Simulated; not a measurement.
# V2N2, r2SCAN with spin-orbit coupling: a self-consistent calculation at fixed positions

Program: an electronic-structure code (development build), plane waves with its own PAW datasets. The cell matches entry 1011318 of the Crystallography Open Database, at 0.925 times its volume per atom.

## Input

Lengths are in Å, energies in eV and positions fractional. Keys for the starting density, mixing and convergence are left out.

```yaml
crystal:
  lattice:
    - [2.084771, 4.169542, 2.084771]
    - [2.084771, 0.0, 2.084771]
    - [-2.084771, 0.0, 2.084771]
  atoms:
    - { symbol: V, position: [0.0, 0.0, 0.0], spin: 2, spin_axis: [0.40825, 0.8165, 0.40825] }
    - { symbol: V, position: [0.5, 0.0, 0.5], spin: 2, spin_axis: [0.40825, 0.8165, 0.40825] }
    - { symbol: "N", position: [0.0, 0.5, 0.5] }
    - { symbol: "N", position: [0.5, 0.5, 0.0] }
kpoints:
  mp_grid: { grid: [4, 7, 6], shift: [0.5, 0.0, 0.0] }
magnetization:
  noncollinear: true
  spin_orbit: true
scf:
  occupations: { method: gaussian, width: 0.0413 }
hamiltonian:
  pseudopotentials: { kind: paw_fr }
  xc: r2scan
basis:
  ecutwfc: 500
```

## Result

- Free energy: -6606.7849 eV per cell, -1651.6962 eV per atom (its zero depends on the PAW datasets)
- Energy extrapolated to zero smearing: -6606.7833 eV per cell
- Valence electrons: 36
- k-points at the start of the run: 168 (the crystal's symmetry wasn't imposed)
- Spin: spinor wavefunctions
- Total spin moment of the cell: about (0.0, 0.0, 0.0) μB

Electrons near each atom are the smooth valence density's integral over a sphere (radii in Å: V 1.40, N 1.02). The spheres may overlap, only waves up to 11 Å⁻¹ are summed, and the values aren't ionic charges. The spin moments are the program's own, under a smooth weight round each atom that overlaps its neighbours', so an atom can show some of a neighbour's spin and they needn't add up to the total.

| Atom | Electrons | Spin moment (x, y, z), μB |
|---|---|---|
| V 1 | 12.87 | -0.44, -0.89, -0.44 |
| V 2 | 12.87 | 0.44, 0.89, 0.44 |
| N 3 | 5.09 | -0.01, -0.02, -0.01 |
| N 4 | 5.09 | 0.01, 0.02, 0.01 |

Long-wave Fourier components of the smooth valence density, as its integral over the cell times exp(-iG·r), in electrons:

| h k l | d, Å | Re | Im |
|---|---|---|---|
| 1 0 -1 | 2.407 | 8.34 | 0.00 |
| 2 1 0 | 2.407 | 8.34 | 0.00 |
| 0 1 0 | 2.407 | 8.34 | 0.00 |
| 1 0 1 | 2.407 | 8.34 | 0.00 |
| 1 1 1 | 2.085 | 16.5 | 0.00 |
| 1 1 -1 | 2.085 | 16.5 | 0.00 |
| 2 0 0 | 2.085 | 16.4 | 0.00 |
| 0 0 2 | 1.474 | 9.20 | 0.00 |
| 1 -1 1 | 1.474 | 9.17 | 0.00 |
| 1 -1 -1 | 1.474 | 9.17 | 0.00 |
| 2 2 0 | 1.474 | 9.17 | 0.00 |
| 3 1 1 | 1.474 | 9.17 | 0.00 |
| 3 1 -1 | 1.474 | 9.17 | 0.00 |
| 0 1 2 | 1.257 | 4.07 | 0.00 |

This state isn't known to be the ground state.
